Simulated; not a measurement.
# H2BaGa2, a composed functional: a self-consistent calculation at fixed positions

Program: an electronic-structure code (development build), plane waves with its own PAW datasets. The cell is disordered. It was generated, and needn't be a real material.

## Input

Lengths are in Å, energies in eV and positions fractional. Keys for the starting density, mixing and convergence are left out.

```yaml
crystal:
  lattice:
    - [4.90941, -0.948312, 0.176543]
    - [-0.502046, 3.943973, 0.137976]
    - [0.03468, -0.296966, 5.168064]
  atoms:
    - { symbol: H, position: [0.148436, 0.666797, 0.013868] }
    - { symbol: H, position: [0.467624, 0.704723, 0.910129] }
    - { symbol: Ba, position: [0.914012, 0.116997, 0.658267] }
    - { symbol: Ga, position: [0.575685, 0.355863, 0.12595] }
    - { symbol: Ga, position: [0.338819, 0.771047, 0.359472] }
kpoints:
  mp_grid: { grid: [4, 5, 4], shift: [0.5, 0.0, 0.5] }
magnetization:
  spin_polarized: false
scf:
  occupations: { method: fermi_dirac }
  lower_state_search: "off"
hamiltonian:
  pseudopotentials: { kind: paw }
  xc: { exchange: { rpw86: 0.77, rpbe: 0.23 }, correlation: pbe }
basis:
  ecutwfc: 420
```

## Result

- Free energy: -13641.3399 eV per cell, -2728.2680 eV per atom (its zero depends on the PAW datasets)
- Energy extrapolated to zero smearing: -13641.3036 eV per cell
- Valence electrons: 38
- k-points at the start of the run: 40
- Spin: not polarised

Electrons near each atom are the smooth valence density's integral over a sphere (radii in Å: H 0.66, Ba 1.40, Ga 1.40). The spheres may overlap, only waves up to 11 Å⁻¹ are summed, and the values aren't ionic charges.

| Atom | Electrons |
|---|---|
| H 1 | 0.57 |
| H 2 | 0.57 |
| Ba 3 | 7.41 |
| Ga 4 | 11.92 |
| Ga 5 | 12.00 |

Long-wave Fourier components of the smooth valence density, as its integral over the cell times exp(-iG·r), in electrons:

| h k l | d, Å | Re | Im |
|---|---|---|---|
| 0 0 1 | 5.169 | -1.19 | -10.8 |
| 1 0 0 | 4.750 | -10.7 | -2.00 |
| 0 1 0 | 3.781 | -1.97 | 0.34 |
| 1 0 1 | 3.584 | -10.3 | 19.7 |
| 1 -1 0 | 3.541 | -6.58 | -0.74 |
| 1 0 -1 | 3.417 | 0.06 | -6.11 |
| 0 1 -1 | 3.062 | -10.3 | -13.6 |
| 0 1 1 | 3.042 | -3.15 | -3.26 |
| 1 -1 1 | 2.981 | -1.30 | -3.79 |
| 1 -1 -1 | 2.865 | 11.3 | -15.4 |
| 1 1 0 | 2.593 | 17.0 | -2.22 |
| 0 0 2 | 2.585 | -1.82 | -1.89 |
| 2 0 0 | 2.375 | 2.47 | 1.95 |
| 2 -1 0 | 2.369 | 7.80 | 13.6 |

This state isn't known to be the ground state.
